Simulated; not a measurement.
# Si6Mg3, a composed functional: a self-consistent calculation at fixed positions

Program: an electronic-structure code (development build), plane waves with its own PAW datasets. The cell is a known structure type with other elements put in, then strained and with its atoms displaced. It was generated, and needn't be a real material.

## Input

Lengths are in Å, energies in eV and positions fractional. Keys for the starting density, mixing and convergence are left out.

```yaml
crystal:
  lattice:
    - [2.091056, 4.05153, 0.014629]
    - [-2.419717, 4.241282, 0.03995]
    - [-0.034772, 0.043272, 6.140976]
  atoms:
    - { symbol: Si, position: [0.208298, 0.153165, 0.520336] }
    - { symbol: Si, position: [0.815752, 0.341959, 0.824603] }
    - { symbol: Si, position: [0.669843, 0.154348, 0.185274] }
    - { symbol: Si, position: [0.810224, 0.851589, 0.49754] }
    - { symbol: Si, position: [0.202367, 0.628399, 0.839662] }
    - { symbol: Si, position: [0.372849, 0.810545, 0.179807] }
    - { symbol: Mg, position: [0.458161, 0.545911, 0.522059] }
    - { symbol: Mg, position: [0.517406, 0.012001, 0.820629] }
    - { symbol: Mg, position: [0.976326, 0.478252, 0.161056] }
kpoints:
  mp_grid: { grid: [5, 5, 3], shift: [0.5, 0.0, 0.0] }
magnetization:
  spin_polarized: false
scf:
  occupations: { method: fermi_dirac }
  lower_state_search: "off"
hamiltonian:
  pseudopotentials: { kind: paw }
  xc: { exchange: rpw86, correlation: pbe }
basis:
  ecutwfc: 420
```

## Result

- Free energy: -9678.0208 eV per cell, -1075.3356 eV per atom (its zero depends on the PAW datasets)
- Energy extrapolated to zero smearing: -9677.9688 eV per cell
- Valence electrons: 54
- k-points at the start of the run: 38
- Spin: not polarised

Electrons near each atom are the smooth valence density's integral over a sphere (radii in Å: Si 1.40, Mg 1.40). The spheres may overlap, only waves up to 11 Å⁻¹ are summed, and the values aren't ionic charges.

| Atom | Electrons |
|---|---|
| Si 1 | 3.87 |
| Si 2 | 3.81 |
| Si 3 | 3.69 |
| Si 4 | 3.90 |
| Si 5 | 3.79 |
| Si 6 | 3.68 |
| Mg 7 | 10.00 |
| Mg 8 | 9.93 |
| Mg 9 | 9.75 |

Long-wave Fourier components of the smooth valence density, as its integral over the cell times exp(-iG·r), in electrons:

| h k l | d, Å | Re | Im |
|---|---|---|---|
| 0 0 1 | 6.140 | -0.84 | 1.85 |
| 1 1 0 | 4.136 | -6.17 | -0.80 |
| 0 1 0 | 4.095 | -5.93 | 0.54 |
| 1 0 0 | 3.824 | -7.45 | 0.13 |
| 1 1 1 | 3.451 | -14.4 | 0.14 |
| 0 1 1 | 3.432 | 4.15 | 6.49 |
| 1 1 -1 | 3.410 | -8.58 | -0.97 |
| 0 1 -1 | 3.382 | 4.42 | -12.1 |
| 1 0 -1 | 3.250 | 5.90 | 14.4 |
| 1 0 1 | 3.242 | 7.67 | -8.72 |
| 0 0 2 | 3.070 | -1.25 | -2.93 |
| 1 1 2 | 2.481 | 8.85 | -0.88 |
| 0 1 2 | 2.475 | -6.55 | 14.0 |
| 1 1 -2 | 2.450 | 14.5 | 0.88 |

This state isn't known to be the ground state.
